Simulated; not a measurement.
# PbF6, PBE: a self-consistent calculation at fixed positions

Program: an electronic-structure code (development build), plane waves with its own PAW datasets. The system is an isolated atom, molecule or cluster in a periodic box.

## Input

Lengths are in Å, energies in eV and positions fractional. Keys for the starting density, mixing and convergence are left out.

```yaml
crystal:
  lattice:
    - [14.531934, 0.0, 0.0]
    - [0.0, 14.531934, 0.0]
    - [0.0, 0.0, 14.531934]
  atoms:
    - { symbol: Pb, position: [0.5, 0.5, 0.5] }
    - { symbol: F, position: [0.629458335, 0.5, 0.5] }
    - { symbol: F, position: [0.5, 0.629458335, 0.5] }
    - { symbol: F, position: [0.370541665, 0.5, 0.5] }
    - { symbol: F, position: [0.5, 0.370541665, 0.5] }
    - { symbol: F, position: [0.5, 0.5, 0.629458335] }
    - { symbol: F, position: [0.5, 0.5, 0.370541665] }
kpoints:
  mp_grid: { grid: [1, 1, 1], shift: [0.0, 0.0, 0.0] }
magnetization:
  spin_polarized: false
scf:
  occupations: { method: methfessel_paxton, width: 0.027 }
  lower_state_search: "off"
hamiltonian:
  pseudopotentials: { kind: paw }
  xc: pbe
basis:
  ecutwfc: 420
```

## Result

- Free energy: -16744.2944 eV per cell, -2392.0421 eV per atom (its zero depends on the PAW datasets)
- Energy extrapolated to zero smearing: -16744.2906 eV per cell
- Valence electrons: 56
- k-points at the start of the run: 1
- Spin: not polarised

Electrons near each atom are the smooth valence density's integral over a sphere (radii in Å: Pb 1.40, F 0.96). The spheres may overlap, only waves up to 11 Å⁻¹ are summed, and the values aren't ionic charges.

| Atom | Electrons |
|---|---|
| Pb 1 | 13.53 |
| F 2 | 6.66 |
| F 3 | 6.66 |
| F 4 | 6.66 |
| F 5 | 6.66 |
| F 6 | 6.66 |
| F 7 | 6.66 |

Long-wave Fourier components of the smooth valence density, as its integral over the cell times exp(-iG·r), in electrons:

| h k l | d, Å | Re | Im |
|---|---|---|---|
| 0 0 1 | 14.532 | -50.6 | 0.00 |
| 0 1 0 | 14.532 | -50.6 | 0.00 |
| 1 0 0 | 14.532 | -50.6 | 0.00 |
| 0 1 1 | 10.276 | 45.4 | 0.00 |
| 0 1 -1 | 10.276 | 45.4 | 0.00 |
| 1 0 1 | 10.276 | 45.4 | 0.00 |
| 1 0 -1 | 10.276 | 45.4 | 0.00 |
| 1 1 0 | 10.276 | 45.4 | 0.00 |
| 1 -1 0 | 10.276 | 45.4 | 0.00 |
| 1 1 1 | 8.390 | -40.4 | 0.00 |
| 1 1 -1 | 8.390 | -40.4 | 0.00 |
| 1 -1 1 | 8.390 | -40.4 | 0.00 |
| 1 -1 -1 | 8.390 | -40.4 | 0.00 |
| 0 0 2 | 7.266 | 38.1 | 0.00 |

This state isn't known to be the ground state.
